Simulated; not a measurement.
# Sb2Rb2I2, LDA: a self-consistent calculation at fixed positions

Program: an electronic-structure code (development build), plane waves with its own PAW datasets. The cell is a known structure type with other elements put in, then strained and with its atoms displaced. It was generated, and needn't be a real material.

## Input

Lengths are in Å, energies in eV and positions fractional. Keys for the starting density, mixing and convergence are left out.

```yaml
crystal:
  lattice:
    - [5.218606, -7.0e-06, -0.007345]
    - [-7.0e-06, 5.178094, 0.028943]
    - [-0.013136, 0.051763, 9.346939]
  atoms:
    - { symbol: Sb, position: [0.042131, 0.496253, 0.17263] }
    - { symbol: Sb, position: [0.443446, 0.962836, 0.834552] }
    - { symbol: Rb, position: [0.102296, 0.475848, 0.636771] }
    - { symbol: Rb, position: [0.451001, 0.930251, 0.352751] }
    - { symbol: I, position: [0.089476, 0.992246, 0.024609] }
    - { symbol: I, position: [0.634231, 0.507208, 0.935562] }
kpoints:
  mp_grid: { grid: [4, 4, 2], shift: [0.0, 0.5, 0.5] }
magnetization:
  spin_polarized: false
scf:
  occupations: { method: fermi_dirac }
  lower_state_search: "off"
hamiltonian:
  pseudopotentials: { kind: paw }
  xc: lda
basis:
  ecutwfc: 420
```

## Result

- Free energy: -33723.7717 eV per cell, -5620.6286 eV per atom (its zero depends on the PAW datasets)
- Energy extrapolated to zero smearing: -33723.6896 eV per cell
- Valence electrons: 82
- k-points at the start of the run: 16
- Spin: not polarised

Electrons near each atom are the smooth valence density's integral over a sphere (radii in Å: Sb 1.40, Rb 1.40, I 1.40). The spheres may overlap, only waves up to 11 Å⁻¹ are summed, and the values aren't ionic charges.

| Atom | Electrons |
|---|---|
| Sb 1 | 13.07 |
| Sb 2 | 13.22 |
| Rb 3 | 7.44 |
| Rb 4 | 7.44 |
| I 5 | 15.19 |
| I 6 | 15.12 |

Long-wave Fourier components of the smooth valence density, as its integral over the cell times exp(-iG·r), in electrons:

| h k l | d, Å | Re | Im |
|---|---|---|---|
| 0 0 1 | 9.347 | 34.1 | 3.11 |
| 1 0 0 | 5.219 | 1.87 | -10.5 |
| 0 1 0 | 5.178 | -1.04 | 5.66 |
| 0 0 2 | 4.673 | 6.68 | 6.07 |
| 1 0 -1 | 4.562 | 5.83 | 18.3 |
| 1 0 1 | 4.551 | 0.06 | -13.9 |
| 0 1 1 | 4.551 | 1.79 | 5.38 |
| 0 1 -1 | 4.508 | 1.69 | -2.49 |
| 1 1 0 | 3.676 | -9.27 | -19.2 |
| 1 -1 0 | 3.676 | -11.1 | -9.12 |
| 0 1 2 | 3.489 | -1.76 | 13.4 |
| 1 0 -2 | 3.486 | 12.5 | 36.8 |
| 1 0 2 | 3.477 | -4.89 | -28.6 |
| 0 1 -2 | 3.450 | 8.45 | -14.5 |

This state isn't known to be the ground state.
